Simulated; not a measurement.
# Tl4Zr2S6, r2SCAN: a self-consistent calculation at fixed positions

Program: an electronic-structure code (development build), plane waves with its own PAW datasets. The cell is strained, with displaced atoms. It was generated, and needn't be a real material.

## Input

Lengths are in Å, energies in eV and positions fractional. Keys for the starting density, mixing and convergence are left out.

```yaml
crystal:
  lattice:
    - [7.746798, -0.090069, -0.062081]
    - [-0.04284, 3.841795, 0.019718]
    - [-1.388311, 0.068569, 10.318229]
  atoms:
    - { symbol: Tl, position: [0.070037, 0.255075, 0.662468] }
    - { symbol: Tl, position: [0.914181, 0.756115, 0.324092] }
    - { symbol: Tl, position: [0.74513, 0.255374, 0.020764] }
    - { symbol: Tl, position: [0.262586, 0.699991, 0.988305] }
    - { symbol: Zr, position: [0.401408, 0.338515, 0.336613] }
    - { symbol: Zr, position: [0.542938, 0.710137, 0.680222] }
    - { symbol: S, position: [0.108351, 0.163983, 0.194922] }
    - { symbol: S, position: [0.872465, 0.750517, 0.815981] }
    - { symbol: S, position: [0.470075, 0.26372, 0.785621] }
    - { symbol: S, position: [0.494092, 0.754631, 0.223594] }
    - { symbol: S, position: [0.71789, 0.311251, 0.493852] }
    - { symbol: S, position: [0.314471, 0.728836, 0.461854] }
kpoints:
  mp_grid: { grid: [3, 5, 2], shift: [0.0, 0.5, 0.5] }
magnetization:
  spin_polarized: false
scf:
  occupations: { method: fermi_dirac }
  lower_state_search: "off"
hamiltonian:
  pseudopotentials: { kind: paw }
  xc: r2scan
basis:
  ecutwfc: 500
```

## Result

- Free energy: -59668.8688 eV per cell, -4972.4057 eV per atom (its zero depends on the PAW datasets)
- Energy extrapolated to zero smearing: -59668.8565 eV per cell
- Valence electrons: 112
- k-points at the start of the run: 15
- Spin: not polarised

Electrons near each atom are the smooth valence density's integral over a sphere (radii in Å: Tl 1.40, Zr 1.40, S 1.32). The spheres may overlap, only waves up to 11 Å⁻¹ are summed, and the values aren't ionic charges.

| Atom | Electrons |
|---|---|
| Tl 1 | 11.17 |
| Tl 2 | 11.23 |
| Tl 3 | 11.17 |
| Tl 4 | 11.17 |
| Zr 5 | 10.46 |
| Zr 6 | 10.10 |
| S 7 | 5.33 |
| S 8 | 5.22 |
| S 9 | 5.69 |
| S 10 | 5.64 |
| S 11 | 5.23 |
| S 12 | 5.64 |

Long-wave Fourier components of the smooth valence density, as the integral over the cell of the density times exp(-iG·r), in electrons:

| h k l | d, Å | Re | Im |
|---|---|---|---|
| 0 0 1 | 10.306 | -2.85 | -2.48 |
| 1 0 0 | 7.668 | -5.21 | -2.52 |
| 1 0 -1 | 6.615 | 4.09 | 2.83 |
| 1 0 1 | 5.774 | -1.18 | -0.05 |
| 0 0 2 | 5.153 | -7.28 | 2.50 |
| 1 0 -2 | 4.587 | -0.72 | 3.37 |
| 1 0 2 | 4.022 | -0.73 | -1.01 |
| 0 1 0 | 3.841 | -9.06 | 1.21 |
| 2 0 0 | 3.834 | 2.96 | 7.88 |
| 2 0 -1 | 3.772 | -32.1 | -6.34 |
| 0 1 1 | 3.611 | 5.23 | -0.37 |
| 0 1 -1 | 3.587 | -0.76 | 1.43 |
| 1 -1 0 | 3.464 | 2.63 | 5.33 |
| 2 0 1 | 3.438 | -3.39 | 2.75 |

This state isn't known to be the ground state.
